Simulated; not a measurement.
# HoGe6Pt6, PBE: a self-consistent calculation at fixed positions

Program: an electronic-structure code (development build), plane waves with its own PAW datasets. The cell is disordered. It was generated, and needn't be a real material.

## Input

Lengths are in Å, energies in eV and positions fractional. Keys for the starting density, mixing and convergence are left out.

```yaml
crystal:
  lattice:
    - [7.172057, -0.074237, -0.365159]
    - [0.238971, 5.21944, 1.491193]
    - [-0.986374, 0.258941, 5.772362]
  atoms:
    - { symbol: Ho, position: [0.695728, 0.449222, 0.403854] }
    - { symbol: Ge, position: [0.559419, 0.966036, 0.110255] }
    - { symbol: Ge, position: [0.138972, 0.989921, 0.592125] }
    - { symbol: Ge, position: [0.31631, 0.295232, 0.823683] }
    - { symbol: Ge, position: [0.375893, 0.737416, 0.428532] }
    - { symbol: Ge, position: [0.857486, 0.233026, 0.941814] }
    - { symbol: Ge, position: [0.983575, 0.609886, 0.729335] }
    - { symbol: Pt, position: [0.100539, 0.472933, 0.420812] }
    - { symbol: Pt, position: [0.58809, 0.555206, 0.854331] }
    - { symbol: Pt, position: [0.499174, 0.036895, 0.659628] }
    - { symbol: Pt, position: [0.876013, 0.766683, 0.032425] }
    - { symbol: Pt, position: [0.296868, 0.690359, 0.00901] }
    - { symbol: Pt, position: [0.269633, 0.203393, 0.232244] }
kpoints:
  mp_grid: { grid: [3, 4, 4], shift: [0.0, 0.5, 0.5] }
magnetization:
  spin_polarized: false
scf:
  occupations: { method: fermi_dirac }
  lower_state_search: "off"
hamiltonian:
  pseudopotentials: { kind: paw }
  xc: pbe
basis:
  ecutwfc: 420
```

## Result

- Free energy: -112223.9227 eV per cell, -8632.6094 eV per atom (its zero depends on the PAW datasets)
- Energy extrapolated to zero smearing: -112223.5285 eV per cell
- Valence electrons: 213
- k-points at the start of the run: 24
- Spin: not polarised

Electrons near each atom are the smooth valence density's integral over a sphere (radii in Å: Ho 1.40, Ge 1.40, Pt 1.40). The spheres may overlap, only waves up to 11 Å⁻¹ are summed, and the values aren't ionic charges.

| Atom | Electrons |
|---|---|
| Ho 1 | 19.11 |
| Ge 2 | 13.32 |
| Ge 3 | 13.43 |
| Ge 4 | 13.69 |
| Ge 5 | 13.61 |
| Ge 6 | 13.20 |
| Ge 7 | 13.44 |
| Pt 8 | 17.45 |
| Pt 9 | 17.46 |
| Pt 10 | 17.42 |
| Pt 11 | 17.24 |
| Pt 12 | 17.34 |
| Pt 13 | 17.42 |

Long-wave Fourier components of the smooth valence density, as its integral over the cell times exp(-iG·r), in electrons:

| h k l | d, Å | Re | Im |
|---|---|---|---|
| 1 0 0 | 6.978 | -15.7 | -18.1 |
| 0 0 1 | 5.424 | 8.28 | 9.33 |
| 0 1 0 | 5.152 | -19.2 | 7.60 |
| 1 0 -1 | 4.876 | 1.28 | 15.3 |
| 0 1 1 | 4.520 | 5.16 | 11.8 |
| 1 1 0 | 4.343 | -19.2 | -11.4 |
| 1 -1 -1 | 4.009 | 3.80 | 14.5 |
| 1 -1 0 | 3.971 | -11.1 | -13.8 |
| 1 0 1 | 3.863 | -7.20 | 15.2 |
| 1 1 1 | 3.609 | -4.89 | 22.3 |
| 2 0 0 | 3.489 | -5.05 | 3.26 |
| 2 0 -1 | 3.311 | -3.79 | 7.73 |
| 0 1 -1 | 3.255 | 7.64 | 7.38 |
| 1 1 -1 | 3.207 | 7.09 | 14.6 |

This state isn't known to be the ground state.
